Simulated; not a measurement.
# Ho3Al9, a composed functional: a self-consistent calculation at fixed positions

Program: an electronic-structure code (development build), plane waves with its own PAW datasets. The cell matches entry 1535345 of the Crystallography Open Database, at 1.016 times its volume per atom.

## Input

Lengths are in Å, energies in eV and positions fractional. Keys for the starting density, mixing and convergence are left out.

```yaml
crystal:
  lattice:
    - [6.165607, 0.0, 0.0]
    - [-3.082804, 5.339575, 0.0]
    - [0.0, -3.559713, 7.033669]
  atoms:
    - { symbol: Ho, position: [0.0, 0.0, 0.0] }
    - { symbol: Al, position: [0.5, 0.0, 0.0] }
    - { symbol: Al, position: [0.0, 0.5, 0.0] }
    - { symbol: Al, position: [0.5, 0.5, 0.0] }
    - { symbol: Ho, position: [0.21754, 0.43508, 0.65262] }
    - { symbol: Ho, position: [0.78246, 0.56492, 0.34738] }
    - { symbol: Al, position: [0.2964, 0.5928, 0.3309] }
    - { symbol: Al, position: [0.7381, 0.0345, 0.3309] }
    - { symbol: Al, position: [0.2964, 0.0345, 0.3309] }
    - { symbol: Al, position: [0.2619, 0.9655, 0.6691] }
    - { symbol: Al, position: [0.7036, 0.4072, 0.6691] }
    - { symbol: Al, position: [0.7036, 0.9655, 0.6691] }
kpoints:
  mp_grid: { grid: [4, 4, 3], shift: [0.0, 0.5, 0.5] }
magnetization:
  spin_polarized: false
scf:
  occupations: { method: fermi_dirac, width: 0.1029 }
  lower_state_search: "off"
hamiltonian:
  pseudopotentials: { kind: paw }
  xc:
    exchange: { pbe: { weight: 1.0, kappa: 0.684, mu: 0.1605 } }
    correlation: lyp
basis:
  ecutwfc: 420
```

## Result

- Free energy: -38452.1518 eV per cell, -3204.3460 eV per atom (its zero depends on the PAW datasets)
- Energy extrapolated to zero smearing: -38451.1143 eV per cell
- Valence electrons: 90
- k-points at the start of the run: 16
- Spin: not polarised

Electrons near each atom are the smooth valence density's integral over a sphere (radii in Å: Ho 1.40, Al 1.40). The spheres may overlap, only waves up to 11 Å⁻¹ are summed, and the values aren't ionic charges.

| Atom | Electrons |
|---|---|
| Ho 1 | 19.09 |
| Al 2 | 2.08 |
| Al 3 | 2.08 |
| Al 4 | 2.08 |
| Ho 5 | 19.10 |
| Ho 6 | 19.10 |
| Al 7 | 2.15 |
| Al 8 | 2.15 |
| Al 9 | 2.15 |
| Al 10 | 2.15 |
| Al 11 | 2.15 |
| Al 12 | 2.15 |

Long-wave Fourier components of the smooth valence density, as its integral over the cell times exp(-iG·r), in electrons:

| h k l | d, Å | Re | Im |
|---|---|---|---|
| 0 0 1 | 7.034 | -2.68 | 0.00 |
| 0 1 -1 | 5.176 | 20.8 | 0.00 |
| 1 0 0 | 5.176 | 20.8 | 0.00 |
| 1 -1 0 | 5.176 | 20.8 | 0.00 |
| 0 1 0 | 4.764 | -12.4 | 0.00 |
| 1 0 -1 | 4.764 | -12.4 | 0.00 |
| 1 -1 1 | 4.764 | -12.4 | 0.00 |
| 0 1 -2 | 3.753 | 34.8 | 0.00 |
| 1 0 1 | 3.753 | 34.8 | 0.00 |
| 1 -1 -1 | 3.753 | 34.8 | 0.00 |
| 0 0 2 | 3.517 | 4.62 | 0.00 |
| 0 1 1 | 3.311 | 37.7 | 0.00 |
| 1 0 -2 | 3.311 | 37.7 | 0.00 |
| 1 -1 2 | 3.311 | 37.7 | 0.00 |

This state isn't known to be the ground state.
